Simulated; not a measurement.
# Fe2Si4Er4, PBE: a self-consistent calculation at fixed positions

Program: an electronic-structure code (development build), plane waves with its own PAW datasets. The cell is strained, with displaced atoms. It was generated, and needn't be a real material.

## Input

Lengths are in Å, energies in eV and positions fractional. Keys for the starting density, mixing and convergence are left out.

```yaml
crystal:
  lattice:
    - [0.013482, 4.026176, 0.023758]
    - [5.073269, -1.996067, -0.053438]
    - [-0.394001, 1.961489, -8.513059]
  atoms:
    - { symbol: Fe, position: [0.313722, 0.920354, 0.358952] }
    - { symbol: Fe, position: [0.736322, 0.053264, 0.624974] }
    - { symbol: Si, position: [0.289448, 0.226777, 0.547772] }
    - { symbol: Si, position: [0.657546, 0.743248, 0.444434] }
    - { symbol: Si, position: [0.551684, 0.832397, 0.869271] }
    - { symbol: Si, position: [0.457355, 0.100524, 0.133789] }
    - { symbol: Er, position: [0.993422, 0.661002, 0.68989] }
    - { symbol: Er, position: [0.988763, 0.371683, 0.333819] }
    - { symbol: Er, position: [0.209487, 0.254776, 0.87228] }
    - { symbol: Er, position: [0.774143, 0.739359, 0.130267] }
kpoints:
  mp_grid: { grid: [5, 4, 2], shift: [0.0, 0.5, 0.0] }
magnetization:
  spin_polarized: false
scf:
  occupations: { method: fermi_dirac }
  lower_state_search: "off"
hamiltonian:
  pseudopotentials: { kind: paw }
  xc: pbe
basis:
  ecutwfc: 420
```

## Result

- Free energy: -59852.2844 eV per cell, -5985.2284 eV per atom (its zero depends on the PAW datasets)
- Energy extrapolated to zero smearing: -59851.2135 eV per cell
- Valence electrons: 136
- k-points at the start of the run: 20
- Spin: not polarised

Electrons near each atom are the smooth valence density's integral over a sphere (radii in Å: Fe 1.40, Si 1.40, Er 1.40). The spheres may overlap, only waves up to 11 Å⁻¹ are summed, and the values aren't ionic charges.

| Atom | Electrons |
|---|---|
| Fe 1 | 16.37 |
| Fe 2 | 16.32 |
| Si 3 | 3.97 |
| Si 4 | 3.92 |
| Si 5 | 3.64 |
| Si 6 | 3.65 |
| Er 7 | 20.26 |
| Er 8 | 20.21 |
| Er 9 | 20.12 |
| Er 10 | 20.24 |

Long-wave Fourier components of the smooth valence density, as its integral over the cell times exp(-iG·r), in electrons:

| h k l | d, Å | Re | Im |
|---|---|---|---|
| 0 0 1 | 8.527 | -11.9 | -0.13 |
| 0 1 0 | 5.076 | 5.08 | 5.28 |
| 0 1 -1 | 4.438 | -14.1 | -1.54 |
| 0 1 1 | 4.290 | 1.42 | 1.93 |
| 0 0 2 | 4.264 | -22.9 | 3.16 |
| 1 0 0 | 3.683 | 28.5 | 3.06 |
| 1 -1 1 | 3.651 | 37.6 | 4.54 |
| 1 -1 0 | 3.646 | -1.98 | 2.18 |
| 1 0 1 | 3.643 | -1.04 | 3.57 |
| 0 1 -2 | 3.329 | -26.9 | -0.99 |
| 0 1 2 | 3.204 | 44.3 | -10.4 |
| 1 0 -1 | 3.168 | -11.0 | -7.11 |
| 1 -1 2 | 3.126 | 3.13 | -2.29 |
| 1 -1 -1 | 3.117 | 34.0 | -9.12 |

This state isn't known to be the ground state.
